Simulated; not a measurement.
# C8Ti4, PBE: a self-consistent calculation at fixed positions

Program: an electronic-structure code (development build), plane waves with its own PAW datasets. The cell is a known structure type with other elements put in, then strained and with its atoms displaced. It was generated, and needn't be a real material.

## Input

Lengths are in Å, energies in eV and positions fractional. Keys for the starting density, mixing and convergence are left out.

```yaml
crystal:
  lattice:
    - [4.646169, 0.025158, 0.041873]
    - [-2.301297, 3.899776, -0.045507]
    - [0.067963, -0.04605, 7.237995]
  atoms:
    - { symbol: C, position: [0.855052, 0.651989, 0.232858] }
    - { symbol: C, position: [0.152879, 0.823352, 0.762236] }
    - { symbol: C, position: [0.33729, 0.183721, 0.26792] }
    - { symbol: C, position: [0.089626, 0.295108, 0.753954] }
    - { symbol: C, position: [0.819194, 0.145091, 0.262585] }
    - { symbol: C, position: [0.689485, 0.840454, 0.754734] }
    - { symbol: C, position: [0.974781, 0.963229, 0.004856] }
    - { symbol: C, position: [0.017374, 0.033244, 0.503216] }
    - { symbol: Ti, position: [0.313716, 0.649905, 0.060355] }
    - { symbol: Ti, position: [0.660055, 0.395936, 0.58596] }
    - { symbol: Ti, position: [0.306841, 0.635302, 0.436335] }
    - { symbol: Ti, position: [0.655679, 0.26659, 0.941899] }
kpoints:
  mp_grid: { grid: [5, 5, 3], shift: [0.5, 0.0, 0.5] }
magnetization:
  spin_polarized: false
scf:
  occupations: { method: fermi_dirac }
  lower_state_search: "off"
hamiltonian:
  pseudopotentials: { kind: paw }
  xc: pbe
basis:
  ecutwfc: 420
```

## Result

- Free energy: -11982.1963 eV per cell, -998.5164 eV per atom (its zero depends on the PAW datasets)
- Energy extrapolated to zero smearing: -11982.0315 eV per cell
- Valence electrons: 80
- k-points at the start of the run: 38
- Spin: not polarised

Electrons near each atom are the smooth valence density's integral over a sphere (radii in Å: C 1.06, Ti 1.40). The spheres may overlap, only waves up to 11 Å⁻¹ are summed, and the values aren't ionic charges.

| Atom | Electrons |
|---|---|
| C 1 | 3.31 |
| C 2 | 3.32 |
| C 3 | 3.30 |
| C 4 | 3.40 |
| C 5 | 3.29 |
| C 6 | 3.41 |
| C 7 | 3.32 |
| C 8 | 3.32 |
| Ti 9 | 10.85 |
| Ti 10 | 10.89 |
| Ti 11 | 10.84 |
| Ti 12 | 10.96 |

Long-wave Fourier components of the smooth valence density, as its integral over the cell times exp(-iG·r), in electrons:

| h k l | d, Å | Re | Im |
|---|---|---|---|
| 0 0 1 | 7.237 | 1.09 | 1.21 |
| 1 0 0 | 4.014 | -6.00 | -0.29 |
| 1 -1 0 | 3.975 | -8.27 | 0.97 |
| 0 1 0 | 3.912 | -9.98 | -0.60 |
| 0 0 2 | 3.618 | 11.3 | -0.65 |
| 1 0 1 | 3.524 | -8.91 | 1.06 |
| 1 -1 1 | 3.517 | 0.99 | 1.67 |
| 1 0 -1 | 3.496 | 7.86 | 1.57 |
| 0 1 -1 | 3.460 | -0.84 | -1.77 |
| 1 -1 -1 | 3.452 | -12.4 | 0.92 |
| 0 1 1 | 3.423 | 10.8 | -0.09 |
| 1 -1 2 | 2.706 | -9.86 | -1.22 |
| 1 0 2 | 2.700 | -4.80 | -2.34 |
| 1 0 -2 | 2.675 | -9.01 | -3.12 |

This state isn't known to be the ground state.
